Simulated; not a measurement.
# Ca2Ga2, PBE: a self-consistent calculation at fixed positions

Program: an electronic-structure code (development build), plane waves with its own PAW datasets. The cell is a crystal's, with a point defect. It was generated, and needn't be a real material.

## Input

Lengths are in Å, energies in eV and positions fractional. Keys for the starting density, mixing and convergence are left out.

```yaml
crystal:
  lattice:
    - [2.483846, 4.247353, 0.055324]
    - [-2.474657, 4.242048, -0.028953]
    - [0.133224, 0.024068, 7.224719]
  atoms:
    - { symbol: Ca, position: [0.967276, 0.070001, 0.028491] }
    - { symbol: Ga, position: [0.265885, 0.400987, 0.264502] }
    - { symbol: Ga, position: [0.684771, 0.685494, 0.77764] }
    - { symbol: Ca, position: [0.6244, 0.628848, 0.335462] }
kpoints:
  mp_grid: { grid: [4, 4, 3], shift: [0.5, 0.5, 0.5] }
magnetization:
  spin_polarized: false
scf:
  occupations: { method: fermi_dirac }
  lower_state_search: "off"
hamiltonian:
  pseudopotentials: { kind: paw }
  xc: pbe
basis:
  ecutwfc: 420
```

## Result

- Free energy: -11198.3465 eV per cell, -2799.5866 eV per atom (its zero depends on the PAW datasets)
- Energy extrapolated to zero smearing: -11198.2623 eV per cell
- Valence electrons: 46
- k-points at the start of the run: 24
- Spin: not polarised

Electrons near each atom are the smooth valence density's integral over a sphere (radii in Å: Ca 1.40, Ga 1.40). The spheres may overlap, only waves up to 11 Å⁻¹ are summed, and the values aren't ionic charges.

| Atom | Electrons |
|---|---|
| Ca 1 | 8.35 |
| Ga 2 | 11.94 |
| Ga 3 | 11.62 |
| Ca 4 | 8.52 |

Long-wave Fourier components of the smooth valence density, as its integral over the cell times exp(-iG·r), in electrons:

| h k l | d, Å | Re | Im |
|---|---|---|---|
| 0 0 1 | 7.221 | 5.07 | -9.29 |
| 1 0 0 | 4.284 | -3.39 | 5.49 |
| 0 1 0 | 4.276 | -11.4 | 5.59 |
| 1 1 0 | 4.245 | -5.86 | -7.08 |
| 1 0 1 | 3.740 | -6.89 | 1.34 |
| 0 1 -1 | 3.724 | 19.4 | -10.1 |
| 1 1 1 | 3.670 | 15.4 | -3.03 |
| 1 1 -1 | 3.649 | -4.45 | 2.57 |
| 0 1 1 | 3.636 | -3.31 | 4.07 |
| 1 0 -1 | 3.631 | 22.5 | 1.63 |
| 0 0 2 | 3.611 | -16.2 | 8.41 |
| 1 0 2 | 2.808 | 6.76 | -6.13 |
| 0 1 -2 | 2.797 | 22.4 | 0.97 |
| 1 1 2 | 2.759 | 19.4 | -4.77 |

This state isn't known to be the ground state.
